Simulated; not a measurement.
# Eu4Ge8, r2SCAN: a self-consistent calculation at fixed positions

Program: an electronic-structure code (development build), plane waves with its own PAW datasets. The cell is a known structure type with other elements put in, then strained and with its atoms displaced. It was generated, and needn't be a real material.

## Input

Lengths are in Å, energies in eV and positions fractional. Keys for the starting density, mixing and convergence are left out.

```yaml
crystal:
  lattice:
    - [2.164595, 3.801847, -0.065145]
    - [-2.147583, 3.792025, -0.039198]
    - [-0.109767, -0.25485, 18.045127]
  atoms:
    - { symbol: Eu, position: [0.025255, 0.958221, 0.004509] }
    - { symbol: Eu, position: [0.985416, 0.97909, 0.498983] }
    - { symbol: Eu, position: [0.983695, 0.016192, 0.245687] }
    - { symbol: Eu, position: [0.980162, 0.983493, 0.753095] }
    - { symbol: Ge, position: [0.636919, 0.708777, 0.13847] }
    - { symbol: Ge, position: [0.349207, 0.333743, 0.649814] }
    - { symbol: Ge, position: [0.655695, 0.672828, 0.351882] }
    - { symbol: Ge, position: [0.329647, 0.322257, 0.846724] }
    - { symbol: Ge, position: [0.330706, 0.343547, 0.110246] }
    - { symbol: Ge, position: [0.670197, 0.689892, 0.615533] }
    - { symbol: Ge, position: [0.330575, 0.329576, 0.389421] }
    - { symbol: Ge, position: [0.668653, 0.650647, 0.888478] }
kpoints:
  mp_grid: { grid: [5, 5, 1], shift: [0.5, 0.0, 0.5] }
magnetization:
  spin_polarized: false
scf:
  occupations: { method: fermi_dirac }
  lower_state_search: standard
hamiltonian:
  pseudopotentials: { kind: paw }
  xc: r2scan
basis:
  ecutwfc: 500
```

## Result

- Free energy: -69520.5213 eV per cell, -5793.3768 eV per atom (its zero depends on the PAW datasets)
- Energy extrapolated to zero smearing: -69520.2396 eV per cell
- Valence electrons: 180
- k-points at the start of the run: 13
- Spin: not polarised

Electrons near each atom are the smooth valence density's integral over a sphere (radii in Å: Eu 1.40, Ge 1.40). The spheres may overlap, only waves up to 11 Å⁻¹ are summed, and the values aren't ionic charges.

| Atom | Electrons |
|---|---|
| Eu 1 | 14.68 |
| Eu 2 | 14.67 |
| Eu 3 | 14.73 |
| Eu 4 | 14.75 |
| Ge 5 | 13.02 |
| Ge 6 | 13.01 |
| Ge 7 | 12.99 |
| Ge 8 | 13.02 |
| Ge 9 | 13.07 |
| Ge 10 | 13.01 |
| Ge 11 | 13.00 |
| Ge 12 | 12.96 |

Long-wave Fourier components of the smooth valence density, as its integral over the cell times exp(-iG·r), in electrons:

| h k l | d, Å | Re | Im |
|---|---|---|---|
| 0 0 1 | 18.039 | 1.43 | 0.70 |
| 0 0 2 | 9.020 | -6.09 | -1.60 |
| 0 0 3 | 6.013 | -0.44 | -5.94 |
| 0 0 4 | 4.510 | -32.2 | -3.02 |
| 1 1 0 | 3.796 | 0.67 | 7.25 |
| 1 0 0 | 3.756 | -0.70 | 0.76 |
| 0 1 0 | 3.743 | 5.15 | 5.83 |
| 1 1 -1 | 3.735 | 9.65 | -1.80 |
| 1 0 -1 | 3.695 | -3.51 | -3.30 |
| 1 1 1 | 3.694 | -7.22 | -4.23 |
| 0 1 -1 | 3.667 | -5.39 | 4.05 |
| 0 1 1 | 3.662 | 4.30 | -0.08 |
| 1 0 1 | 3.660 | 3.69 | -2.67 |
| 0 0 5 | 3.608 | -0.08 | -4.45 |

This state isn't known to be the ground state.
